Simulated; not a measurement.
# MnSi2, a composed functional: a self-consistent calculation at fixed positions

Program: an electronic-structure code (development build), plane waves with its own PAW datasets. The cell is a known structure type with other elements put in, at an estimated volume. It was generated, and needn't be a real material.

## Input

Lengths are in Å, energies in eV and positions fractional. Keys for the starting density, mixing and convergence are left out.

```yaml
crystal:
  lattice:
    - [3.638475, 0.0, 0.0]
    - [-1.819237, 3.151013, 0.0]
    - [0.0, 0.0, 3.674775]
  atoms:
    - { symbol: Mn, position: [0.0, 0.0, 0.0] }
    - { symbol: Si, position: [0.33333, 0.66667, 0.5] }
    - { symbol: Si, position: [0.66666, 0.33333, 0.5] }
kpoints:
  mp_grid: { grid: [4, 4, 3], shift: [0, 0, 0] }
magnetization:
  spin_polarized: false
scf:
  occupations: { method: fermi_dirac }
hamiltonian:
  pseudopotentials: { kind: paw }
  xc:
    exchange: pbe
    correlation: pbe
    exx: { coeff: 0.261, omega: 0.166 }
basis:
  ecutwfc: 420
```

## Result

The hybrid ran on the mesh above. Its free energy and density were then corrected to a 6×6×5 mesh, by adding the change that a PBE run showed between the two meshes.

- Free energy: -5165.1747 eV per cell, -1721.7249 eV per atom (its zero depends on the PAW datasets)
- Valence electrons: 23
- k-points at the start of the run: 8
- Spin: not polarised

Electrons near each atom are the smooth valence density's integral over a sphere (radii in Å: Mn 1.40, Si 1.40). The spheres may overlap, only waves up to 11 Å⁻¹ are summed, and the values aren't ionic charges.

| Atom | Electrons |
|---|---|
| Mn 1 | 14.33 |
| Si 2 | 4.19 |
| Si 3 | 4.19 |

Long-wave Fourier components of the smooth valence density, as its integral over the cell times exp(-iG·r), in electrons:

| h k l | d, Å | Re | Im |
|---|---|---|---|
| 0 0 1 | 3.675 | 8.19 | 0.00 |
| 0 1 0 | 3.151 | 9.46 | 0.00 |
| 1 -1 0 | 3.151 | 9.46 | 0.00 |
| 1 0 0 | 3.151 | 9.46 | 0.00 |
| 0 1 1 | 2.392 | 9.31 | 0.00 |
| 0 1 -1 | 2.392 | 9.31 | 0.00 |
| 1 -1 1 | 2.392 | 9.31 | 0.00 |
| 1 -1 -1 | 2.392 | 9.31 | 0.00 |
| 1 0 1 | 2.392 | 9.31 | 0.00 |
| 1 0 -1 | 2.392 | 9.31 | 0.00 |
| 0 0 2 | 1.837 | 7.12 | 0.00 |
| 1 1 0 | 1.819 | 6.44 | 0.00 |
| 1 -2 0 | 1.819 | 6.44 | 0.00 |
| 2 -1 0 | 1.819 | 6.44 | 0.00 |

A later search on this cell and these settings reached a state 13 meV per atom lower, so the state above isn't the ground state.
